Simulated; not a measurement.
# Cr2F11B2Cs, PBE: a self-consistent calculation at fixed positions

Program: an electronic-structure code (development build), plane waves with its own PAW datasets. The cell is a known structure type with other elements put in, then strained and with its atoms displaced. It was generated, and needn't be a real material.

## Input

Lengths are in Å, energies in eV and positions fractional. Keys for the starting density, mixing and convergence are left out.

```yaml
crystal:
  lattice:
    - [0.011182, 5.480635, -0.05095]
    - [5.49237, 0.011182, 0.091569]
    - [2.637617, 2.809428, -7.129637]
  atoms:
    - { symbol: Cr, position: [0.634359, 0.631544, 0.760686] }
    - { symbol: Cr, position: [0.357466, 0.363895, 0.267723] }
    - { symbol: F, position: [0.594988, 0.600102, 0.257568] }
    - { symbol: F, position: [0.584758, 0.139988, 0.272794] }
    - { symbol: F, position: [0.13905, 0.132916, 0.273794] }
    - { symbol: F, position: [0.150215, 0.561568, 0.287341] }
    - { symbol: F, position: [0.41183, 0.848909, 0.733253] }
    - { symbol: F, position: [0.391117, 0.382812, 0.737836] }
    - { symbol: F, position: [0.863606, 0.396391, 0.728711] }
    - { symbol: F, position: [0.859125, 0.85583, 0.727205] }
    - { symbol: F, position: [0.242341, 0.249344, 0.501606] }
    - { symbol: F, position: [0.738929, 0.739702, 0.503231] }
    - { symbol: F, position: [0.493535, 0.508209, 0.998254] }
    - { symbol: B, position: [0.756318, 0.25575, 0.502626] }
    - { symbol: B, position: [0.26372, 0.754405, 0.489922] }
    - { symbol: Cs, position: [0.000845, 0.985321, 0.002165] }
kpoints:
  mp_grid: { grid: [4, 4, 3], shift: [0.5, 0.5, 0.5] }
magnetization:
  spin_polarized: false
scf:
  occupations: { method: fermi_dirac }
  lower_state_search: "off"
hamiltonian:
  pseudopotentials: { kind: paw }
  xc: pbe
basis:
  ecutwfc: 420
```

## Result

- Free energy: -21621.8026 eV per cell, -1351.3627 eV per atom (its zero depends on the PAW datasets)
- Energy extrapolated to zero smearing: -21621.5692 eV per cell
- Valence electrons: 120
- k-points at the start of the run: 24
- Spin: not polarised

Electrons near each atom are the smooth valence density's integral over a sphere (radii in Å: Cr 1.40, F 0.96, B 1.15, Cs 1.40). The spheres may overlap, only waves up to 11 Å⁻¹ are summed, and the values aren't ionic charges.

| Atom | Electrons |
|---|---|
| Cr 1 | 16.46 |
| Cr 2 | 17.38 |
| F 3 | 6.72 |
| F 4 | 6.74 |
| F 5 | 6.75 |
| F 6 | 6.88 |
| F 7 | 6.75 |
| F 8 | 6.66 |
| F 9 | 6.70 |
| F 10 | 6.80 |
| F 11 | 6.77 |
| F 12 | 6.69 |
| F 13 | 6.83 |
| B 14 | 1.74 |
| B 15 | 1.74 |
| Cs 16 | 6.73 |

Long-wave Fourier components of the smooth valence density, as its integral over the cell times exp(-iG·r), in electrons:

| h k l | d, Å | Re | Im |
|---|---|---|---|
| 0 0 1 | 7.146 | -12.0 | 0.32 |
| 0 1 0 | 5.182 | -21.4 | -0.86 |
| 1 0 1 | 5.148 | -23.8 | 2.07 |
| 1 0 0 | 5.086 | -20.9 | -1.50 |
| 0 1 1 | 5.070 | -21.9 | 2.59 |
| 1 1 1 | 3.887 | 41.3 | -0.53 |
| 1 -1 0 | 3.870 | 42.5 | 2.46 |
| 0 1 -1 | 3.658 | 19.6 | 2.30 |
| 1 0 2 | 3.628 | 20.9 | -1.65 |
| 0 0 2 | 3.573 | -40.8 | 4.67 |
| 1 0 -1 | 3.563 | 18.4 | 1.41 |
| 0 1 2 | 3.541 | 17.9 | -0.92 |
| 1 -1 1 | 3.455 | 1.94 | -1.26 |
| 1 1 0 | 3.429 | -4.40 | -1.18 |

This state isn't known to be the ground state.
